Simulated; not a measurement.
# Ba2Ti2O6, r2SCAN: a self-consistent calculation at fixed positions

Program: an electronic-structure code (development build), plane waves with its own PAW datasets. The cell matches entry 9014179 of the Crystallography Open Database, at 1.026 times its volume per atom.

## Input

Lengths are in Å, energies in eV and positions fractional. Keys for the starting density, mixing and convergence are left out.

```yaml
crystal:
  lattice:
    - [4.05051712, 4.03964574, 0.0]
    - [4.02879453, -4.03964574, 0.0]
    - [0.0108613, 0.01083104, 4.03962557]
  atoms:
    - { symbol: Ba, position: [0.0, 0.0, 0.0] }
    - { symbol: Ba, position: [0.5, 0.5, 0.0] }
    - { symbol: Ti, position: [0.4864, 0.0, 0.4864] }
    - { symbol: Ti, position: [0.9864, 0.5, 0.4864] }
    - { symbol: O, position: [0.0093, 0.5, 0.0181] }
    - { symbol: O, position: [0.5093, 0.0, 0.0181] }
    - { symbol: O, position: [0.2637, 0.7544, 0.5093] }
    - { symbol: O, position: [0.7637, 0.2544, 0.5093] }
    - { symbol: O, position: [0.2637, 0.2456, 0.5093] }
    - { symbol: O, position: [0.7637, 0.7456, 0.5093] }
kpoints:
  mp_grid: { grid: [3, 3, 5], shift: [0.5, 0.0, 0.5] }
magnetization:
  spin_polarized: false
scf:
  occupations: { method: fermi_dirac }
hamiltonian:
  pseudopotentials: { kind: paw }
  xc: r2scan
basis:
  ecutwfc: 500
```

## Result

- Free energy: -20367.6505 eV per cell, -2036.7650 eV per atom (its zero depends on the PAW datasets)
- Energy extrapolated to zero smearing: -20367.6505 eV per cell
- Valence electrons: 80
- k-points at the start of the run: 16
- Spin: not polarised

Electrons near each atom are the smooth valence density's integral over a sphere (radii in Å: Ba 1.40, Ti 1.40, O 0.95). The spheres may overlap, only waves up to 11 Å⁻¹ are summed, and the values aren't ionic charges.

| Atom | Electrons |
|---|---|
| Ba 1 | 7.42 |
| Ba 2 | 7.42 |
| Ti 3 | 11.72 |
| Ti 4 | 11.72 |
| O 5 | 5.73 |
| O 6 | 5.73 |
| O 7 | 5.73 |
| O 8 | 5.73 |
| O 9 | 5.73 |
| O 10 | 5.73 |

Long-wave Fourier components of the smooth valence density, as its integral over the cell times exp(-iG·r), in electrons:

| h k l | d, Å | Re | Im |
|---|---|---|---|
| 1 1 0 | 4.040 | -17.0 | -1.48 |
| 1 -1 0 | 4.040 | -17.0 | -1.48 |
| 0 0 1 | 4.040 | -17.0 | -1.48 |
| 2 0 0 | 2.860 | 11.2 | 4.43 |
| 1 1 1 | 2.860 | 11.2 | 4.43 |
| 1 -1 1 | 2.860 | 11.2 | 4.43 |
| 0 2 0 | 2.853 | 11.1 | 0.00 |
| 1 1 -1 | 2.853 | 11.1 | 0.00 |
| 1 -1 -1 | 2.853 | 11.1 | 0.00 |
| 2 0 1 | 2.339 | 14.2 | -8.11 |
| 2 0 -1 | 2.330 | 14.3 | -2.71 |
| 0 2 1 | 2.330 | 14.3 | -2.71 |
| 0 2 -1 | 2.330 | 14.3 | 2.71 |
| 2 2 0 | 2.020 | 29.7 | -1.25 |

This state isn't known to be the ground state.
